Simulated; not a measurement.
# Cl4Ni2, a composed functional: a self-consistent calculation at fixed positions

Program: an electronic-structure code (development build), plane waves with its own PAW datasets. The cell is a known structure type with other elements put in, at an estimated volume. It was generated, and needn't be a real material.

## Input

Lengths are in Å, energies in eV and positions fractional. Keys for the starting density, mixing and convergence are left out.

```yaml
crystal:
  lattice:
    - [0.0, 5.2898593, 0.0]
    - [5.2898593, 0.0, 0.0]
    - [2.64492915, 2.64492915, -5.06152635]
  atoms:
    - { symbol: Cl, position: [0.375, 0.375, 0.75], spin: 0.0 }
    - { symbol: Cl, position: [0.625, 0.125, 0.25], spin: 0.0 }
    - { symbol: Cl, position: [0.875, 0.875, 0.75], spin: 0.0 }
    - { symbol: Cl, position: [0.125, 0.625, 0.25], spin: 0.0 }
    - { symbol: Ni, position: [0.0, 0.0, 0.0], spin: 2.0 }
    - { symbol: Ni, position: [0.75, 0.25, 0.5], spin: 2.0 }
kpoints:
  mp_grid: { grid: [4, 4, 4], shift: [0, 0, 0] }
magnetization:
  spin_polarized: true
scf:
  occupations: { method: methfessel_paxton, width: 0.1544 }
hamiltonian:
  pseudopotentials: { kind: paw }
  xc:
    exchange: pbe
    correlation: pbe
    exx: { coeff: 0.447, omega: 0.286 }
basis:
  ecutwfc: 420
```

## Result

- Free energy: -16003.8937 eV per cell, -2667.3156 eV per atom (its zero depends on the PAW datasets)
- Energy extrapolated to zero smearing: -16003.8937 eV per cell
- Valence electrons: 64
- k-points at the start of the run: 13
- Spin: collinear
- Total spin moment of the cell: about 4.0 μB

Electrons near each atom are the smooth valence density's integral over a sphere (radii in Å: Cl 1.28, Ni 1.38). The spheres may overlap, only waves up to 11 Å⁻¹ are summed, and the values aren't ionic charges. The spin moments are the program's own, from other spheres that don't overlap.

| Atom | Electrons | Spin moment, μB |
|---|---|---|
| Cl 1 | 6.32 | 0.06 |
| Cl 2 | 6.33 | 0.04 |
| Cl 3 | 6.32 | 0.06 |
| Cl 4 | 6.32 | 0.05 |
| Ni 5 | 17.32 | 1.80 |
| Ni 6 | 17.32 | 1.80 |

Long-wave Fourier components of the smooth valence density, as the integral over the cell of the density times exp(-iG·r), in electrons:

| h k l | d, Å | Re | Im |
|---|---|---|---|
| 0 0 1 | 5.061 | 0.00 | 0.03 |
| 0 1 0 | 4.688 | 15.5 | -15.5 |
| 1 0 0 | 4.688 | 15.5 | 15.5 |
| 0 1 1 | 4.688 | 15.5 | 15.5 |
| 1 0 1 | 4.688 | 15.5 | -15.5 |
| 1 1 1 | 3.740 | 0.03 | 0.04 |
| 1 -1 0 | 3.740 | -0.03 | -0.04 |
| 1 1 0 | 3.008 | 26.9 | 14.2 |
| 1 1 2 | 3.008 | 26.8 | -14.2 |
| 1 -1 1 | 3.008 | 26.9 | 14.2 |
| 1 -1 -1 | 3.008 | 26.8 | -14.2 |
| 0 1 2 | 2.845 | 12.9 | -12.9 |
| 0 1 -1 | 2.845 | 13.0 | 13.0 |
| 1 0 2 | 2.845 | 13.0 | 12.9 |

This state isn't known to be the ground state.
